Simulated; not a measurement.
# TlN3H9, a composed functional: a self-consistent calculation at fixed positions

Program: an electronic-structure code (development build), plane waves with its own PAW datasets. The system is an isolated atom, molecule or cluster in a periodic box.

## Input

Lengths are in Å, energies in eV and positions fractional. Keys for the starting density, mixing and convergence are left out.

```yaml
crystal:
  lattice:
    - [16.377705, 0.0, 0.0]
    - [0.0, 16.233899, 0.0]
    - [0.0, 0.0, 16.027273]
  atoms:
    - { symbol: Tl, position: [0.503216332, 0.49533039, 0.500267033] }
    - { symbol: "N", position: [0.410770082, 0.497100003, 0.417879564] }
    - { symbol: H, position: [0.432047109, 0.52198531, 0.368218851] }
    - { symbol: H, position: [0.400682804, 0.426386283, 0.39831917] }
    - { symbol: H, position: [0.360340099, 0.517192683, 0.445065916] }
    - { symbol: "N", position: [0.503418856, 0.59786468, 0.575638157] }
    - { symbol: H, position: [0.534238947, 0.636467858, 0.558459613] }
    - { symbol: H, position: [0.444578214, 0.612735526, 0.592739418] }
    - { symbol: H, position: [0.531245576, 0.572963297, 0.631781149] }
    - { symbol: "N", position: [0.591094271, 0.415710565, 0.505592299] }
    - { symbol: H, position: [0.639659901, 0.432476097, 0.468422765] }
    - { symbol: H, position: [0.609736316, 0.412038754, 0.568025557] }
    - { symbol: H, position: [0.570448224, 0.363532142, 0.479509907] }
kpoints:
  mp_grid: { grid: [1, 1, 1], shift: [0.0, 0.0, 0.0] }
magnetization:
  spin_polarized: false
scf:
  occupations: { method: fermi_dirac }
  lower_state_search: "off"
hamiltonian:
  pseudopotentials: { kind: paw }
  xc: { exchange: r2scan, correlation: pbesol }
total_charge: 1
basis:
  ecutwfc: 500
```

## Result

- Free energy: -12766.6315 eV per cell, -982.0486 eV per atom (its zero depends on the PAW datasets)
- Energy extrapolated to zero smearing: -12766.6110 eV per cell
- Valence electrons: 36
- k-points at the start of the run: 1
- Spin: not polarised

Electrons near each atom are the smooth valence density's integral over a sphere (radii in Å: Tl 1.40, N 1.02, H 0.66). The spheres may overlap, only waves up to 11 Å⁻¹ are summed, and the values aren't ionic charges.

| Atom | Electrons |
|---|---|
| Tl 1 | 11.94 |
| N 2 | 5.56 |
| H 3 | 1.07 |
| H 4 | 0.68 |
| H 5 | 1.00 |
| N 6 | 5.70 |
| H 7 | 1.34 |
| H 8 | 0.92 |
| H 9 | 0.84 |
| N 10 | 5.65 |
| H 11 | 0.93 |
| H 12 | 0.89 |
| H 13 | 0.98 |

Long-wave Fourier components of the smooth valence density, as its integral over the cell times exp(-iG·r), in electrons:

| h k l | d, Å | Re | Im |
|---|---|---|---|
| 1 0 0 | 16.378 | -32.6 | 0.47 |
| 0 1 0 | 16.234 | -32.5 | -0.22 |
| 0 0 1 | 16.027 | -33.0 | 0.12 |
| 1 1 0 | 11.530 | 31.4 | -0.34 |
| 1 -1 0 | 11.530 | 27.5 | 0.62 |
| 1 0 1 | 11.455 | 27.7 | -1.63 |
| 1 0 -1 | 11.455 | 32.2 | -0.30 |
| 0 1 1 | 11.405 | 27.8 | 1.22 |
| 0 1 -1 | 11.405 | 32.0 | 0.12 |
| 1 1 1 | 9.359 | -24.8 | 0.50 |
| 1 1 -1 | 9.359 | -33.3 | 0.23 |
| 1 -1 1 | 9.359 | -25.1 | 0.23 |
| 1 -1 -1 | 9.359 | -25.3 | 0.48 |
| 2 0 0 | 8.189 | 24.0 | -0.79 |

This state isn't known to be the ground state.
